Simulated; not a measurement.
# Si2PrRh2, a composed functional: a self-consistent calculation at fixed positions

Program: an electronic-structure code (development build), plane waves with its own PAW datasets. The cell is a known structure type with other elements put in, at an estimated volume. It was generated, and needn't be a real material.

## Input

Lengths are in Å, energies in eV and positions fractional. Keys for the starting density, mixing and convergence are left out.

```yaml
crystal:
  lattice:
    - [0.0, 4.050306, 0.0]
    - [4.050306, 0.0, 0.0]
    - [2.025153, 2.025153, -5.098287]
  atoms:
    - { symbol: Si, position: [0.372, 0.372, 0.256] }
    - { symbol: Si, position: [0.628, 0.628, 0.744] }
    - { symbol: Pr, position: [0.0, 0.0, 0.0] }
    - { symbol: Rh, position: [0.75, 0.25, 0.5] }
    - { symbol: Rh, position: [0.25, 0.75, 0.5] }
kpoints:
  mp_grid: { grid: [3, 3, 2], shift: [0, 0, 0] }
magnetization:
  spin_polarized: false
scf:
  occupations: { method: fermi_dirac }
hamiltonian:
  pseudopotentials: { kind: paw }
  xc:
    exchange: pbe
    correlation: pbe
    exx: [{ coeff: 0.303, omega: 1.075 }, { coeff: 0.125 }]
basis:
  ecutwfc: 420
```

## Result

The hybrid ran on the mesh above. Its free energy and density were then corrected to a 5×5×4 mesh, by adding the change that a PBE run showed between the two meshes.

- Free energy: -21024.8246 eV per cell, -4204.9649 eV per atom (its zero depends on the PAW datasets)
- Valence electrons: 55
- Spin: not polarised

Electrons near each atom are the smooth valence density's integral over a sphere (radii in Å: Si 1.40, Pr 1.40, Rh 1.40). The spheres may overlap, only waves up to 11 Å⁻¹ are summed, and the values aren't ionic charges.

| Atom | Electrons |
|---|---|
| Si 1 | 3.88 |
| Si 2 | 3.88 |
| Pr 3 | 10.40 |
| Rh 4 | 16.65 |
| Rh 5 | 16.65 |

Long-wave Fourier components of the smooth valence density, as its integral over the cell times exp(-iG·r), in electrons:

| h k l | d, Å | Re | Im |
|---|---|---|---|
| 0 0 1 | 5.098 | -19.6 | 0.00 |
| 0 1 0 | 3.764 | 4.85 | 0.00 |
| 0 1 1 | 3.764 | 4.85 | 0.00 |
| 1 0 0 | 3.764 | 4.86 | 0.00 |
| 1 0 1 | 3.764 | 4.86 | 0.00 |
| 1 1 1 | 2.864 | -13.6 | 0.00 |
| 1 -1 0 | 2.864 | -13.6 | 0.00 |
| 0 1 2 | 2.604 | 5.36 | 0.00 |
| 0 1 -1 | 2.604 | 5.36 | 0.00 |
| 1 0 2 | 2.604 | 5.39 | 0.00 |
| 1 0 -1 | 2.604 | 5.39 | 0.00 |
| 0 0 2 | 2.549 | 21.2 | 0.00 |
| 1 1 0 | 2.497 | 21.9 | 0.00 |
| 1 1 2 | 2.497 | 21.9 | 0.00 |

A later search on this cell and these settings reached a state 66 meV per atom lower, so the state above isn't the ground state.
